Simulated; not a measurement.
# Sn2As2, a composed functional: a self-consistent calculation at fixed positions

Program: an electronic-structure code (development build), plane waves with its own PAW datasets. The cell is a crystal's, with a point defect. It was generated, and needn't be a real material.

## Input

Lengths are in Å, energies in eV and positions fractional. Keys for the starting density, mixing and convergence are left out.

```yaml
crystal:
  lattice:
    - [2.167654, 3.737529, 0.005664]
    - [-2.163933, 3.73538, -0.002173]
    - [0.015369, -2.486699, 9.103022]
  atoms:
    - { symbol: Sn, position: [0.213835, 0.19912, 0.630264] }
    - { symbol: Sn, position: [0.796449, 0.791935, 0.371805] }
    - { symbol: As, position: [0.417335, 0.407906, 0.217846] }
    - { symbol: As, position: [0.59919, 0.613259, 0.776672] }
kpoints:
  mp_grid: { grid: [5, 5, 2], shift: [0.0, 0.5, 0.5] }
magnetization:
  spin_polarized: false
scf:
  occupations: { method: methfessel_paxton, width: 0.0201 }
  lower_state_search: "off"
hamiltonian:
  pseudopotentials: { kind: paw }
  xc: { exchange: { b88: 0.29, rpbe: 0.71 }, correlation: pbesol }
basis:
  ecutwfc: 420
```

## Result

- Free energy: -21829.7015 eV per cell, -5457.4254 eV per atom (its zero depends on the PAW datasets)
- Energy extrapolated to zero smearing: -21829.7016 eV per cell
- Valence electrons: 58
- k-points at the start of the run: 25
- Spin: not polarised

Electrons near each atom are the smooth valence density's integral over a sphere (radii in Å: Sn 1.40, As 1.40). The spheres may overlap, only waves up to 11 Å⁻¹ are summed, and the values aren't ionic charges.

| Atom | Electrons |
|---|---|
| Sn 1 | 12.10 |
| Sn 2 | 12.07 |
| As 3 | 13.76 |
| As 4 | 13.79 |

Long-wave Fourier components of the smooth valence density, as its integral over the cell times exp(-iG·r), in electrons:

| h k l | d, Å | Re | Im |
|---|---|---|---|
| 0 0 1 | 9.104 | -12.6 | 0.19 |
| 0 0 2 | 4.552 | -24.1 | -0.77 |
| 1 0 0 | 3.716 | -14.2 | 0.84 |
| 0 1 0 | 3.710 | -12.6 | 1.36 |
| 1 1 -1 | 3.701 | -15.3 | 2.63 |
| 0 1 -1 | 3.615 | -6.74 | -1.39 |
| 1 0 -1 | 3.612 | -7.96 | -0.15 |
| 1 1 0 | 3.605 | -8.16 | -0.84 |
| 1 0 1 | 3.291 | -5.35 | 0.14 |
| 0 1 1 | 3.280 | -6.89 | 0.95 |
| 1 1 -2 | 3.276 | -3.91 | 2.21 |
| 0 1 -2 | 3.093 | 35.2 | -1.34 |
| 1 0 -2 | 3.086 | 35.7 | -2.02 |
| 1 1 1 | 3.085 | 36.0 | -2.21 |

This state isn't known to be the ground state.
